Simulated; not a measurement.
# Sc2Ce2Si2, r2SCAN: a self-consistent calculation at fixed positions

Program: an electronic-structure code (development build), plane waves with its own PAW datasets. The cell is strained, with displaced atoms. It was generated, and needn't be a real material.

## Input

Lengths are in Å, energies in eV and positions fractional. Keys for the starting density, mixing and convergence are left out.

```yaml
crystal:
  lattice:
    - [-0.039, 4.257688, 0.01835]
    - [4.213914, -0.039, 0.070666]
    - [1.957642, 2.075634, -7.749858]
  atoms:
    - { symbol: Sc, position: [0.530105, 0.031669, 0.989618] }
    - { symbol: Sc, position: [0.98314, 0.52276, 0.995056] }
    - { symbol: Ce, position: [0.316977, 0.304879, 0.344497] }
    - { symbol: Ce, position: [0.726526, 0.697113, 0.641629] }
    - { symbol: Si, position: [0.144911, 0.116895, 0.76611] }
    - { symbol: Si, position: [0.874262, 0.851748, 0.248666] }
kpoints:
  mp_grid: { grid: [5, 5, 3], shift: [0.5, 0.0, 0.5] }
magnetization:
  spin_polarized: false
scf:
  occupations: { method: fermi_dirac }
  lower_state_search: standard
hamiltonian:
  pseudopotentials: { kind: paw }
  xc: r2scan
basis:
  ecutwfc: 500
```

## Result

- Free energy: -18741.8396 eV per cell, -3123.6399 eV per atom (its zero depends on the PAW datasets)
- Energy extrapolated to zero smearing: -18741.5996 eV per cell
- Valence electrons: 54
- k-points at the start of the run: 38
- Spin: not polarised

Electrons near each atom are the smooth valence density's integral over a sphere (radii in Å: Sc 1.40, Ce 1.40, Si 1.40). The spheres may overlap, only waves up to 11 Å⁻¹ are summed, and the values aren't ionic charges.

| Atom | Electrons |
|---|---|
| Sc 1 | 9.63 |
| Sc 2 | 9.65 |
| Ce 3 | 9.30 |
| Ce 4 | 9.30 |
| Si 5 | 3.44 |
| Si 6 | 3.39 |

Long-wave Fourier components of the smooth valence density, as its integral over the cell times exp(-iG·r), in electrons:

| h k l | d, Å | Re | Im |
|---|---|---|---|
| 0 0 1 | 7.791 | 8.11 | 0.41 |
| 1 0 0 | 4.116 | -0.96 | 2.71 |
| 0 1 0 | 4.101 | -1.84 | -0.08 |
| 1 0 1 | 4.097 | -5.02 | 2.48 |
| 0 1 1 | 4.032 | -4.44 | -0.25 |
| 0 0 2 | 3.895 | 7.42 | 1.57 |
| 0 1 -1 | 3.326 | 7.88 | -1.42 |
| 1 0 -1 | 3.307 | 7.78 | 0.46 |
| 1 0 2 | 3.278 | 8.62 | 1.27 |
| 0 1 2 | 3.219 | 8.43 | 0.93 |
| 1 -1 0 | 3.022 | -1.14 | -3.17 |
| 1 1 1 | 2.966 | -1.62 | 1.17 |
| 1 -1 1 | 2.835 | -15.9 | -1.73 |
| 1 -1 -1 | 2.801 | -16.5 | -0.13 |

This state isn't known to be the ground state.
